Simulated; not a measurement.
# IAg4In8, r2SCAN: a self-consistent calculation at fixed positions

Program: an electronic-structure code (development build), plane waves with its own PAW datasets. The cell is a known structure type with other elements put in, at an estimated volume. It was generated, and needn't be a real material.

## Input

Lengths are in Å, energies in eV and positions fractional. Keys for the starting density, mixing and convergence are left out.

```yaml
crystal:
  lattice:
    - [0.0, 0.0, 5.825281]
    - [4.961651, -4.961651, 2.91264]
    - [4.961651, 4.961651, -2.91264]
  atoms:
    - { symbol: I, position: [0.0, 0.0, 0.0] }
    - { symbol: Ag, position: [0.5, 0.0, 0.5] }
    - { symbol: Ag, position: [0.5, 0.5, 0.0] }
    - { symbol: Ag, position: [0.0, 0.0, 0.5] }
    - { symbol: Ag, position: [0.0, 0.5, 0.0] }
    - { symbol: In, position: [0.0, 0.34717, 0.34717] }
    - { symbol: In, position: [0.34717, 0.65283, 0.34717] }
    - { symbol: In, position: [0.0, 0.65283, 0.65283] }
    - { symbol: In, position: [0.65283, 0.34717, 0.65283] }
    - { symbol: In, position: [0.5, 0.78803, 0.78803] }
    - { symbol: In, position: [0.28803, 0.21197, 0.78803] }
    - { symbol: In, position: [0.5, 0.21197, 0.21197] }
    - { symbol: In, position: [0.71197, 0.78803, 0.21197] }
kpoints:
  mp_grid: { grid: [4, 3, 3], shift: [0.5, 0.0, 0.0] }
magnetization:
  spin_polarized: false
scf:
  occupations: { method: fermi_dirac, width: 0.022 }
  lower_state_search: "off"
hamiltonian:
  pseudopotentials: { kind: paw }
  xc: r2scan
basis:
  ecutwfc: 500
```

## Result

- Free energy: -82837.4219 eV per cell, -6372.1094 eV per atom (its zero depends on the PAW datasets)
- Energy extrapolated to zero smearing: -82837.4124 eV per cell
- Valence electrons: 197
- k-points at the start of the run: 12
- Spin: not polarised

Electrons near each atom are the smooth valence density's integral over a sphere (radii in Å: I 1.40, Ag 1.40, In 1.40). The spheres may overlap, only waves up to 11 Å⁻¹ are summed, and the values aren't ionic charges.

| Atom | Electrons |
|---|---|
| I 1 | 15.10 |
| Ag 2 | 18.13 |
| Ag 3 | 18.13 |
| Ag 4 | 18.13 |
| Ag 5 | 18.13 |
| In 6 | 11.42 |
| In 7 | 11.42 |
| In 8 | 11.42 |
| In 9 | 11.42 |
| In 10 | 11.49 |
| In 11 | 11.49 |
| In 12 | 11.49 |
| In 13 | 11.49 |

Long-wave Fourier components of the smooth valence density, as its integral over the cell times exp(-iG·r), in electrons:

| h k l | d, Å | Re | Im |
|---|---|---|---|
| 0 0 1 | 7.017 | -0.26 | 0.00 |
| 0 1 0 | 7.017 | -0.26 | 0.00 |
| 1 0 0 | 5.024 | -2.97 | 0.00 |
| 1 0 -1 | 5.024 | -2.98 | 0.00 |
| 1 1 0 | 5.024 | -2.98 | 0.00 |
| 1 1 -1 | 5.024 | -2.99 | 0.00 |
| 0 1 -1 | 4.962 | -34.9 | 0.00 |
| 0 1 1 | 4.962 | -34.9 | 0.00 |
| 1 1 -2 | 3.530 | 6.97 | 0.00 |
| 1 0 1 | 3.530 | 6.95 | 0.00 |
| 1 0 -2 | 3.530 | 6.95 | 0.00 |
| 1 2 -1 | 3.530 | 6.97 | 0.00 |
| 1 -1 0 | 3.530 | 6.95 | 0.00 |
| 1 -1 -1 | 3.530 | 6.95 | 0.00 |

This state isn't known to be the ground state.
